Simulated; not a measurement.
# N, a composed functional: a self-consistent calculation at fixed positions

Program: an electronic-structure code (development build), plane waves with its own PAW datasets. The system is an isolated atom, molecule or cluster in a periodic box.

## Input

Lengths are in Å, energies in eV and positions fractional. Keys for the starting density, mixing and convergence are left out.

```yaml
crystal:
  lattice:
    - [9.614865, 0.0, 0.0]
    - [0.0, 9.614865, 0.0]
    - [0.0, 0.0, 9.614865]
  atoms:
    - { symbol: "N", position: [0.5, 0.5, 0.5], spin: -0.43 }
kpoints:
  mp_grid: { grid: [1, 1, 1], shift: [0.0, 0.0, 0.0] }
magnetization:
  spin_polarized: true
scf:
  occupations: { method: fermi_dirac }
  lower_state_search: "off"
hamiltonian:
  pseudopotentials: { kind: paw }
  xc: { exchange: b88, correlation: none }
basis:
  ecutwfc: 420
```

## Result

- Free energy: -375.0591 eV per cell, -375.0591 eV per atom (its zero depends on the PAW datasets)
- Valence electrons: 5
- Spin: collinear
- Total spin moment of the cell: about -3.0 μB

Electrons near each atom are the smooth valence density's integral over a sphere (radii in Å: N 1.02). The spheres may overlap, only waves up to 11 Å⁻¹ are summed, and the values aren't ionic charges. The spin moments are the program's own, from other spheres that don't overlap.

| Atom | Electrons | Spin moment, μB |
|---|---|---|
| N 1 | 4.01 | -3.00 |

Long-wave Fourier components of the smooth valence density, as its integral over the cell times exp(-iG·r), in electrons:

| h k l | d, Å | Re | Im |
|---|---|---|---|
| 0 0 1 | 9.615 | -4.76 | 0.00 |
| 0 1 0 | 9.615 | -4.76 | 0.00 |
| 1 0 0 | 9.615 | -4.76 | 0.00 |
| 0 1 1 | 6.799 | 4.53 | 0.00 |
| 0 1 -1 | 6.799 | 4.53 | 0.00 |
| 1 0 1 | 6.799 | 4.53 | 0.00 |
| 1 0 -1 | 6.799 | 4.53 | 0.00 |
| 1 1 0 | 6.799 | 4.53 | 0.00 |
| 1 -1 0 | 6.799 | 4.53 | 0.00 |
| 1 1 1 | 5.551 | -4.32 | 0.00 |
| 1 1 -1 | 5.551 | -4.32 | 0.00 |
| 1 -1 1 | 5.551 | -4.32 | 0.00 |
| 1 -1 -1 | 5.551 | -4.32 | 0.00 |
| 0 0 2 | 4.807 | 4.13 | 0.00 |

This state isn't known to be the ground state.
